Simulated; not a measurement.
# AuSb2, a composed functional: a self-consistent calculation at fixed positions

Program: an electronic-structure code (development build), plane waves with its own PAW datasets. The cell is a known structure type with other elements put in, then strained and with its atoms displaced. It was generated, and needn't be a real material.

## Input

Lengths are in Å, energies in eV and positions fractional. Keys for the starting density, mixing and convergence are left out.

```yaml
crystal:
  lattice:
    - [-0.048377, 3.341009, 3.289544]
    - [3.369445, -0.04436, 3.285527]
    - [3.318662, 3.28621, 0.006423]
  atoms:
    - { symbol: Au, position: [0.013601, 0.999996, 0.998308] }
    - { symbol: Sb, position: [0.246212, 0.23168, 0.262975] }
    - { symbol: Sb, position: [0.767477, 0.732645, 0.751601] }
kpoints:
  mp_grid: { grid: [5, 5, 5], shift: [0.5, 0.5, 0.0] }
magnetization:
  spin_polarized: false
scf:
  occupations: { method: fermi_dirac }
  lower_state_search: "off"
hamiltonian:
  pseudopotentials: { kind: paw }
  xc: { exchange: { rpbe: 0.26, b88: 0.74 }, correlation: lda }
basis:
  ecutwfc: 420
```

## Result

- Free energy: -26395.6558 eV per cell, -8798.5519 eV per atom (its zero depends on the PAW datasets)
- Energy extrapolated to zero smearing: -26395.6326 eV per cell
- Valence electrons: 49
- k-points at the start of the run: 63
- Spin: not polarised

Electrons near each atom are the smooth valence density's integral over a sphere (radii in Å: Au 1.40, Sb 1.40). The spheres may overlap, only waves up to 11 Å⁻¹ are summed, and the values aren't ionic charges.

| Atom | Electrons |
|---|---|
| Au 1 | 18.00 |
| Sb 2 | 13.12 |
| Sb 3 | 13.11 |

Long-wave Fourier components of the smooth valence density, as its integral over the cell times exp(-iG·r), in electrons:

| h k l | d, Å | Re | Im |
|---|---|---|---|
| 1 0 0 | 3.884 | 15.5 | -1.27 |
| 0 1 0 | 3.878 | 14.2 | 0.01 |
| 1 1 1 | 3.811 | 13.2 | -1.06 |
| 0 0 1 | 3.801 | 13.2 | 0.18 |
| 0 1 1 | 3.367 | -6.50 | -1.15 |
| 1 0 1 | 3.335 | -6.46 | 0.75 |
| 1 1 0 | 3.284 | -6.39 | -2.39 |
| 1 -1 0 | 2.405 | 23.5 | -3.01 |
| 1 2 1 | 2.352 | 22.9 | 1.20 |
| 1 0 -1 | 2.350 | 22.9 | -0.83 |
| 2 1 1 | 2.344 | 22.8 | -1.72 |
| 0 1 -1 | 2.336 | 22.7 | 2.08 |
| 1 1 2 | 2.335 | 22.9 | -0.89 |
| 1 -1 -1 | 2.041 | 6.00 | -0.56 |

This state isn't known to be the ground state.
